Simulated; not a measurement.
# Sm2Ni2Re8, PBE: a self-consistent calculation at fixed positions

Program: an electronic-structure code (development build), plane waves with its own PAW datasets. The cell is a known structure type with other elements put in, then strained and with its atoms displaced. It was generated, and needn't be a real material.

## Input

Lengths are in Å, energies in eV and positions fractional. Keys for the starting density, mixing and convergence are left out.

```yaml
crystal:
  lattice:
    - [4.124792, -0.018791, 0.117672]
    - [2.09815, -7.763593, 0.25932]
    - [-0.189951, 0.170093, -6.529245]
  atoms:
    - { symbol: Sm, position: [0.435281, 0.235999, 0.739617] }
    - { symbol: Sm, position: [0.609699, 0.775034, 0.237581] }
    - { symbol: Ni, position: [0.742371, 0.553355, 0.735934] }
    - { symbol: Ni, position: [0.313177, 0.446284, 0.263696] }
    - { symbol: Re, position: [0.162657, 0.610054, 0.946196] }
    - { symbol: Re, position: [0.805065, 0.384096, 0.424694] }
    - { symbol: Re, position: [0.830482, 0.377679, 0.065849] }
    - { symbol: Re, position: [0.200973, 0.613946, 0.533139] }
    - { symbol: Re, position: [0.57594, 0.850165, 0.761715] }
    - { symbol: Re, position: [0.444279, 0.141977, 0.259147] }
    - { symbol: Re, position: [0.946799, 0.006411, 0.991083] }
    - { symbol: Re, position: [0.988846, 0.003852, 0.490108] }
kpoints:
  mp_grid: { grid: [5, 3, 3], shift: [0.0, 0.0, 0.0] }
magnetization:
  spin_polarized: false
scf:
  occupations: { method: fermi_dirac }
  lower_state_search: "off"
hamiltonian:
  pseudopotentials: { kind: paw }
  xc: pbe
basis:
  ecutwfc: 420
```

## Result

- Free energy: -115096.9628 eV per cell, -9591.4136 eV per atom (its zero depends on the PAW datasets)
- Energy extrapolated to zero smearing: -115096.2546 eV per cell
- Valence electrons: 188
- k-points at the start of the run: 23
- Spin: not polarised

Electrons near each atom are the smooth valence density's integral over a sphere (radii in Å: Sm 1.40, Ni 1.38, Re 1.40). The spheres may overlap, only waves up to 11 Å⁻¹ are summed, and the values aren't ionic charges.

| Atom | Electrons |
|---|---|
| Sm 1 | 13.87 |
| Sm 2 | 13.88 |
| Ni 3 | 18.61 |
| Ni 4 | 19.10 |
| Re 5 | 13.70 |
| Re 6 | 14.12 |
| Re 7 | 13.88 |
| Re 8 | 13.87 |
| Re 9 | 13.54 |
| Re 10 | 13.61 |
| Re 11 | 13.47 |
| Re 12 | 13.39 |

Long-wave Fourier components of the smooth valence density, as its integral over the cell times exp(-iG·r), in electrons:

| h k l | d, Å | Re | Im |
|---|---|---|---|
| 0 1 0 | 7.746 | -25.8 | -1.52 |
| 0 0 1 | 6.515 | -2.66 | -4.25 |
| 0 1 -1 | 5.117 | 18.9 | 0.65 |
| 0 1 1 | 4.864 | -12.7 | 2.94 |
| 1 1 0 | 3.988 | -2.36 | 7.44 |
| 1 0 0 | 3.974 | -6.62 | 9.38 |
| 0 2 0 | 3.873 | 22.9 | 0.10 |
| 1 1 -1 | 3.510 | -13.2 | 4.47 |
| 1 0 -1 | 3.458 | 16.4 | 1.68 |
| 0 2 -1 | 3.407 | -20.2 | 2.94 |
| 1 0 1 | 3.331 | -10.3 | 7.06 |
| 1 1 1 | 3.302 | 5.89 | -3.59 |
| 0 0 2 | 3.257 | -19.9 | 4.41 |
| 0 2 1 | 3.256 | 15.0 | 0.93 |

This state isn't known to be the ground state.
